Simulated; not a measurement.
# Sr2Ag2As2, a composed functional: a self-consistent calculation at fixed positions

Program: an electronic-structure code (development build), plane waves with its own PAW datasets. The cell matches entry 7209311 of the Crystallography Open Database, at 1.038 times its volume per atom.

## Input

Lengths are in Å, energies in eV and positions fractional. Keys for the starting density, mixing and convergence are left out.

```yaml
crystal:
  lattice:
    - [4.584894, 0.0, 0.0]
    - [-2.292447, 3.970635, 0.0]
    - [0.0, 0.0, 8.393321]
  atoms:
    - { symbol: Sr, position: [0.0, 0.0, 0.0] }
    - { symbol: Sr, position: [0.0, 0.0, 0.5] }
    - { symbol: Ag, position: [0.3333, 0.6667, 0.75] }
    - { symbol: Ag, position: [0.6666, 0.3333, 0.25] }
    - { symbol: As, position: [0.3333, 0.6667, 0.25] }
    - { symbol: As, position: [0.6666, 0.3333, 0.75] }
kpoints:
  mp_grid: { grid: [3, 3, 1], shift: [0, 0, 0] }
magnetization:
  spin_polarized: false
scf:
  occupations: { method: fermi_dirac }
hamiltonian:
  pseudopotentials: { kind: paw }
  xc: { preset: r2scan0, exx: 0.394 }
basis:
  ecutwfc: 500
```

## Result

The hybrid ran on the mesh above. Its free energy and density were then corrected to a 5×5×2 mesh, by adding the change that an r2SCAN run showed between the two meshes.

- Free energy: -32048.1830 eV per cell, -5341.3638 eV per atom (its zero depends on the PAW datasets)
- Valence electrons: 88
- k-points at the start of the run: 4
- Spin: not polarised

Electrons near each atom are the smooth valence density's integral over a sphere (radii in Å: Sr 1.40, Ag 1.40, As 1.40). The spheres may overlap, only waves up to 11 Å⁻¹ are summed, and the values aren't ionic charges.

| Atom | Electrons |
|---|---|
| Sr 1 | 7.96 |
| Sr 2 | 7.96 |
| Ag 3 | 18.18 |
| Ag 4 | 18.18 |
| As 5 | 14.13 |
| As 6 | 14.13 |

Long-wave Fourier components of the smooth valence density, as its integral over the cell times exp(-iG·r), in electrons:

| h k l | d, Å | Re | Im |
|---|---|---|---|
| 0 0 2 | 4.197 | -42.1 | 0.00 |
| 0 1 0 | 3.971 | -14.7 | 0.00 |
| 1 0 0 | 3.971 | -14.7 | -0.01 |
| 1 -1 0 | 3.971 | -14.7 | -0.01 |
| 0 1 1 | 3.589 | -4.99 | 0.00 |
| 0 1 -1 | 3.589 | 4.99 | 0.00 |
| 1 0 1 | 3.589 | 4.99 | 0.00 |
| 1 0 -1 | 3.589 | -4.99 | 0.00 |
| 1 -1 1 | 3.589 | -4.99 | 0.00 |
| 1 -1 -1 | 3.589 | 4.99 | 0.00 |
| 0 1 2 | 2.884 | 30.9 | 0.00 |
| 0 1 -2 | 2.884 | 30.9 | 0.00 |
| 1 0 2 | 2.884 | 30.9 | 0.01 |
| 1 0 -2 | 2.884 | 30.9 | 0.01 |

This state isn't known to be the ground state.
